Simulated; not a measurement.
# UB2, r2SCAN: a self-consistent calculation at fixed positions

Program: an electronic-structure code (development build), plane waves with its own PAW datasets. The cell is a known structure type with other elements put in, at an estimated volume. It was generated, and needn't be a real material.

## Input

Lengths are in Å, energies in eV and positions fractional. Keys for the starting density, mixing and convergence are left out.

```yaml
crystal:
  lattice:
    - [1.795068, 3.109149, 0.0]
    - [-1.795068, 3.109149, 0.0]
    - [0.0, 0.0, 3.433268]
  atoms:
    - { symbol: U, position: [0.0, 0.0, 0.0] }
    - { symbol: B, position: [0.3333, 0.3334, 0.5] }
    - { symbol: B, position: [0.6666, 0.6667, 0.5] }
kpoints:
  mp_grid: { grid: [6, 6, 5], shift: [0.0, 0.0, 0.0] }
magnetization:
  spin_polarized: false
scf:
  occupations: { method: fermi_dirac }
  lower_state_search: standard
hamiltonian:
  pseudopotentials: { kind: paw }
  xc: r2scan
basis:
  ecutwfc: 500
```

## Result

- Free energy: -14412.3594 eV per cell, -4804.1198 eV per atom (its zero depends on the PAW datasets)
- Energy extrapolated to zero smearing: -14412.2759 eV per cell
- Valence electrons: 20
- k-points at the start of the run: 39
- Spin: not polarised

Electrons near each atom are the smooth valence density's integral over a sphere (radii in Å: U 1.40, B 1.15). The spheres may overlap, only waves up to 11 Å⁻¹ are summed, and the values aren't ionic charges.

| Atom | Electrons |
|---|---|
| U 1 | 10.98 |
| B 2 | 2.83 |
| B 3 | 2.83 |

Long-wave Fourier components of the smooth valence density, as the integral over the cell of the density times exp(-iG·r), in electrons:

| h k l | d, Å | Re | Im |
|---|---|---|---|
| 0 0 1 | 3.433 | 3.37 | 0.00 |
| 1 1 0 | 3.109 | 4.22 | 0.00 |
| 0 1 0 | 3.109 | 4.22 | 0.00 |
| 1 0 0 | 3.109 | 4.22 | 0.00 |
| 1 1 1 | 2.305 | 3.68 | 0.00 |
| 1 1 -1 | 2.305 | 3.68 | 0.00 |
| 0 1 1 | 2.305 | 3.68 | 0.00 |
| 0 1 -1 | 2.305 | 3.68 | 0.00 |
| 1 0 1 | 2.305 | 3.68 | 0.00 |
| 1 0 -1 | 2.305 | 3.68 | 0.00 |
| 1 2 0 | 1.795 | 1.76 | 0.00 |
| 2 1 0 | 1.795 | 1.76 | 0.00 |
| 1 -1 0 | 1.795 | 1.76 | 0.00 |
| 0 0 2 | 1.717 | 1.12 | 0.00 |

This state isn't known to be the ground state.
